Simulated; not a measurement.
# Pt3As, PBE: a self-consistent calculation at fixed positions

Program: an electronic-structure code (development build), plane waves with its own PAW datasets. The cell is a known structure type with other elements put in, then strained and with its atoms displaced. It was generated, and needn't be a real material.

## Input

Lengths are in Å, energies in eV and positions fractional. Keys for the starting density, mixing and convergence are left out.

```yaml
crystal:
  lattice:
    - [0.005284, 3.348114, 3.370129]
    - [3.376051, 0.003233, 3.372179]
    - [3.36544, 3.339554, 0.013844]
  atoms:
    - { symbol: Pt, position: [0.291429, 0.225057, 0.24759] }
    - { symbol: Pt, position: [0.756598, 0.712206, 0.79118] }
    - { symbol: As, position: [0.00029, 0.997491, 0.926432] }
    - { symbol: Pt, position: [0.548155, 0.488904, 0.536646] }
kpoints:
  mp_grid: { grid: [5, 5, 5], shift: [0.0, 0.5, 0.0] }
magnetization:
  spin_polarized: false
scf:
  occupations: { method: fermi_dirac, width: 0.0115 }
  lower_state_search: "off"
hamiltonian:
  pseudopotentials: { kind: paw }
  xc: pbe
basis:
  ecutwfc: 420
```

## Result

- Free energy: -42424.1999 eV per cell, -10606.0500 eV per atom (its zero depends on the PAW datasets)
- Energy extrapolated to zero smearing: -42424.1987 eV per cell
- Valence electrons: 69
- k-points at the start of the run: 63
- Spin: not polarised

Electrons near each atom are the smooth valence density's integral over a sphere (radii in Å: Pt 1.40, As 1.40). The spheres may overlap, only waves up to 11 Å⁻¹ are summed, and the values aren't ionic charges.

| Atom | Electrons |
|---|---|
| Pt 1 | 16.77 |
| Pt 2 | 16.78 |
| As 3 | 13.82 |
| Pt 4 | 16.79 |

Long-wave Fourier components of the smooth valence density, as its integral over the cell times exp(-iG·r), in electrons:

| h k l | d, Å | Re | Im |
|---|---|---|---|
| 1 1 1 | 3.886 | -1.24 | 11.1 |
| 0 1 0 | 3.881 | -2.68 | -0.94 |
| 1 0 0 | 3.878 | -3.91 | 4.31 |
| 0 0 1 | 3.865 | 1.02 | 7.63 |
| 0 1 1 | 3.368 | -2.47 | 1.20 |
| 1 1 0 | 3.364 | -1.33 | -3.71 |
| 1 0 1 | 3.342 | -3.13 | 5.08 |
| 1 2 1 | 2.386 | 31.7 | 2.75 |
| 2 1 1 | 2.375 | 29.4 | -5.70 |
| 1 0 -1 | 2.375 | 31.9 | -4.80 |
| 1 -1 0 | 2.374 | 31.6 | -8.85 |
| 1 1 2 | 2.370 | 27.4 | -1.89 |
| 0 1 -1 | 2.367 | 30.9 | 4.01 |
| 0 2 1 | 2.032 | -0.88 | 3.86 |

This state isn't known to be the ground state.
